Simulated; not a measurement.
# B2Ca2S2O2, PBE: a self-consistent calculation at fixed positions

Program: an electronic-structure code (development build), plane waves with its own PAW datasets. The cell is a known structure type with other elements put in, at an estimated volume. It was generated, and needn't be a real material.

## Input

Lengths are in Å, energies in eV and positions fractional. Keys for the starting density, mixing and convergence are left out.

```yaml
crystal:
  lattice:
    - [1.809814, 3.134689, 0.0]
    - [-1.809814, 3.134689, 0.0]
    - [0.0, 0.0, 10.948896]
  atoms:
    - { symbol: B, position: [0.0, 0.0, 0.44016] }
    - { symbol: B, position: [0.0, 0.0, 0.94016] }
    - { symbol: Ca, position: [0.33333, 0.33334, 0.70707] }
    - { symbol: Ca, position: [0.66667, 0.66666, 0.20707] }
    - { symbol: S, position: [0.66667, 0.66666, 0.52821] }
    - { symbol: S, position: [0.33333, 0.33334, 0.02821] }
    - { symbol: O, position: [0.0, 0.0, 0.2756] }
    - { symbol: O, position: [0.0, 0.0, 0.7756] }
kpoints:
  mp_grid: { grid: [6, 6, 2], shift: [0.0, 0.0, 0.0] }
magnetization:
  spin_polarized: false
scf:
  occupations: { method: fermi_dirac, width: 0.0125 }
  lower_state_search: "off"
hamiltonian:
  pseudopotentials: { kind: paw }
  xc: pbe
basis:
  ecutwfc: 420
```

## Result

- Free energy: -6886.9555 eV per cell, -860.8694 eV per atom (its zero depends on the PAW datasets)
- Energy extrapolated to zero smearing: -6886.9554 eV per cell
- Valence electrons: 50
- k-points at the start of the run: 14
- Spin: not polarised

Electrons near each atom are the smooth valence density's integral over a sphere (radii in Å: B 1.15, Ca 1.40, S 1.32, O 0.95). The spheres may overlap, only waves up to 11 Å⁻¹ are summed, and the values aren't ionic charges.

| Atom | Electrons |
|---|---|
| B 1 | 2.34 |
| B 2 | 2.34 |
| Ca 3 | 8.72 |
| Ca 4 | 8.72 |
| S 5 | 5.31 |
| S 6 | 5.31 |
| O 7 | 5.66 |
| O 8 | 5.66 |

Long-wave Fourier components of the smooth valence density, as its integral over the cell times exp(-iG·r), in electrons:

| h k l | d, Å | Re | Im |
|---|---|---|---|
| 0 0 2 | 5.474 | -12.2 | -4.99 |
| 0 1 0 | 3.135 | 3.23 | 0.00 |
| 1 0 0 | 3.135 | 3.23 | 0.00 |
| 1 1 0 | 3.135 | 3.23 | 0.00 |
| 0 1 1 | 3.014 | 8.69 | -1.85 |
| 0 1 -1 | 3.014 | -8.69 | -1.85 |
| 1 0 1 | 3.014 | 8.69 | -1.85 |
| 1 0 -1 | 3.014 | -8.69 | -1.85 |
| 1 1 1 | 3.014 | -8.69 | 1.85 |
| 1 1 -1 | 3.014 | 8.69 | 1.85 |
| 0 0 4 | 2.737 | 15.5 | 3.32 |
| 0 1 2 | 2.720 | -4.07 | 7.38 |
| 0 1 -2 | 2.720 | -4.07 | -7.38 |
| 1 0 2 | 2.720 | -4.07 | 7.38 |

This state isn't known to be the ground state.
